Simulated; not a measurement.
# Ba2Br2F2, PBE: a self-consistent calculation at fixed positions

Program: an electronic-structure code (development build), plane waves with its own PAW datasets. The cell is strained, with displaced atoms. It was generated, and needn't be a real material.

## Input

Lengths are in Å, energies in eV and positions fractional. Keys for the starting density, mixing and convergence are left out.

```yaml
crystal:
  lattice:
    - [4.334357, -0.120809, 0.091426]
    - [-0.120809, 4.597253, 0.047699]
    - [0.150909, 0.078733, 7.43723]
  atoms:
    - { symbol: Ba, position: [0.292757, 0.240276, 0.206782] }
    - { symbol: Ba, position: [0.788831, 0.680811, 0.809548] }
    - { symbol: Br, position: [0.262321, 0.240639, 0.667515] }
    - { symbol: Br, position: [0.753469, 0.725495, 0.31873] }
    - { symbol: F, position: [0.727995, 0.262065, 0.015284] }
    - { symbol: F, position: [0.245551, 0.713493, 0.993207] }
kpoints:
  mp_grid: { grid: [4, 4, 3], shift: [0.5, 0.0, 0.0] }
magnetization:
  spin_polarized: false
scf:
  occupations: { method: fermi_dirac }
  lower_state_search: "off"
hamiltonian:
  pseudopotentials: { kind: paw }
  xc: pbe
basis:
  ecutwfc: 420
```

## Result

- Free energy: -19094.5846 eV per cell, -3182.4308 eV per atom (its zero depends on the PAW datasets)
- Energy extrapolated to zero smearing: -19094.5846 eV per cell
- Valence electrons: 48
- k-points at the start of the run: 24
- Spin: not polarised

Electrons near each atom are the smooth valence density's integral over a sphere (radii in Å: Ba 1.40, Br 1.40, F 0.96). The spheres may overlap, only waves up to 11 Å⁻¹ are summed, and the values aren't ionic charges.

| Atom | Electrons |
|---|---|
| Ba 1 | 7.41 |
| Ba 2 | 7.40 |
| Br 3 | 6.15 |
| Br 4 | 6.16 |
| F 5 | 6.74 |
| F 6 | 6.71 |

Long-wave Fourier components of the smooth valence density, as its integral over the cell times exp(-iG·r), in electrons:

| h k l | d, Å | Re | Im |
|---|---|---|---|
| 0 0 1 | 7.431 | 13.1 | -0.87 |
| 0 1 0 | 4.591 | -4.59 | -0.72 |
| 1 0 0 | 4.327 | -1.09 | -0.03 |
| 0 1 1 | 3.946 | -4.97 | -0.95 |
| 0 1 -1 | 3.867 | 0.07 | 2.04 |
| 1 0 1 | 3.810 | -1.32 | 2.79 |
| 0 0 2 | 3.716 | -0.24 | -0.26 |
| 1 0 -1 | 3.672 | 0.31 | -1.35 |
| 1 -1 0 | 3.239 | 2.12 | -4.82 |
| 1 1 0 | 3.066 | -2.05 | 1.48 |
| 1 -1 1 | 2.986 | -10.9 | -1.21 |
| 1 -1 -1 | 2.952 | -12.1 | -0.31 |
| 0 1 2 | 2.921 | -10.3 | -1.31 |
| 1 1 1 | 2.881 | 11.9 | 1.69 |

This state isn't known to be the ground state.
